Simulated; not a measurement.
# N6Mg6B2, PBE: a self-consistent calculation at fixed positions

Program: an electronic-structure code (development build), plane waves with its own PAW datasets. The cell is disordered. It was generated, and needn't be a real material.

## Input

Lengths are in Å, energies in eV and positions fractional. Keys for the starting density, mixing and convergence are left out.

```yaml
crystal:
  lattice:
    - [5.051545, 0.360234, -0.225781]
    - [1.023101, 5.955861, -0.809602]
    - [0.227579, 0.130109, 6.646532]
  atoms:
    - { symbol: "N", position: [0.847483, 0.828478, 0.142012] }
    - { symbol: "N", position: [0.466005, 0.978099, 0.091087] }
    - { symbol: "N", position: [0.655846, 0.320799, 0.335197] }
    - { symbol: "N", position: [0.656231, 0.012547, 0.375399] }
    - { symbol: "N", position: [0.195877, 0.822889, 0.989154] }
    - { symbol: "N", position: [0.032749, 0.569942, 0.945232] }
    - { symbol: Mg, position: [0.596384, 0.537803, 0.051044] }
    - { symbol: Mg, position: [0.248685, 0.618039, 0.406583] }
    - { symbol: Mg, position: [0.913074, 0.092246, 0.794908] }
    - { symbol: Mg, position: [0.106855, 0.100848, 0.388375] }
    - { symbol: Mg, position: [0.800304, 0.523745, 0.630601] }
    - { symbol: Mg, position: [0.359248, 0.31607, 0.717511] }
    - { symbol: B, position: [0.484163, 0.901282, 0.60468] }
    - { symbol: B, position: [0.208236, 0.326624, 0.120751] }
kpoints:
  mp_grid: { grid: [4, 3, 3], shift: [0.0, 0.0, 0.5] }
magnetization:
  spin_polarized: false
scf:
  occupations: { method: fermi_dirac }
  lower_state_search: "off"
hamiltonian:
  pseudopotentials: { kind: paw }
  xc: pbe
basis:
  ecutwfc: 420
```

## Result

- Free energy: -14139.4176 eV per cell, -1009.9584 eV per atom (its zero depends on the PAW datasets)
- Energy extrapolated to zero smearing: -14139.3058 eV per cell
- Valence electrons: 96
- k-points at the start of the run: 19
- Spin: not polarised

Electrons near each atom are the smooth valence density's integral over a sphere (radii in Å: N 1.02, Mg 1.40, B 1.15). The spheres may overlap, only waves up to 11 Å⁻¹ are summed, and the values aren't ionic charges.

| Atom | Electrons |
|---|---|
| N 1 | 4.38 |
| N 2 | 4.34 |
| N 3 | 4.48 |
| N 4 | 4.40 |
| N 5 | 4.43 |
| N 6 | 4.51 |
| Mg 7 | 8.91 |
| Mg 8 | 8.95 |
| Mg 9 | 8.81 |
| Mg 10 | 8.95 |
| Mg 11 | 9.03 |
| Mg 12 | 9.04 |
| B 13 | 2.34 |
| B 14 | 2.26 |

Long-wave Fourier components of the smooth valence density, as its integral over the cell times exp(-iG·r), in electrons:

| h k l | d, Å | Re | Im |
|---|---|---|---|
| 0 0 1 | 6.612 | -1.53 | -1.07 |
| 0 1 0 | 5.880 | -5.05 | -3.52 |
| 1 0 0 | 4.917 | 1.65 | -0.53 |
| 0 1 -1 | 4.653 | -8.63 | 14.0 |
| 1 1 0 | 4.324 | 7.47 | -0.81 |
| 0 1 1 | 4.174 | 7.52 | 2.89 |
| 1 0 1 | 3.980 | -5.02 | 8.57 |
| 1 0 -1 | 3.913 | 0.86 | -1.35 |
| 1 1 -1 | 3.731 | 0.11 | 3.61 |
| 1 1 1 | 3.517 | 0.36 | -3.42 |
| 1 -1 0 | 3.389 | 7.95 | -2.82 |
| 0 0 2 | 3.306 | 2.07 | 3.15 |
| 1 -1 1 | 3.112 | 5.29 | 0.65 |
| 0 1 -2 | 3.026 | -13.0 | 5.49 |

This state isn't known to be the ground state.
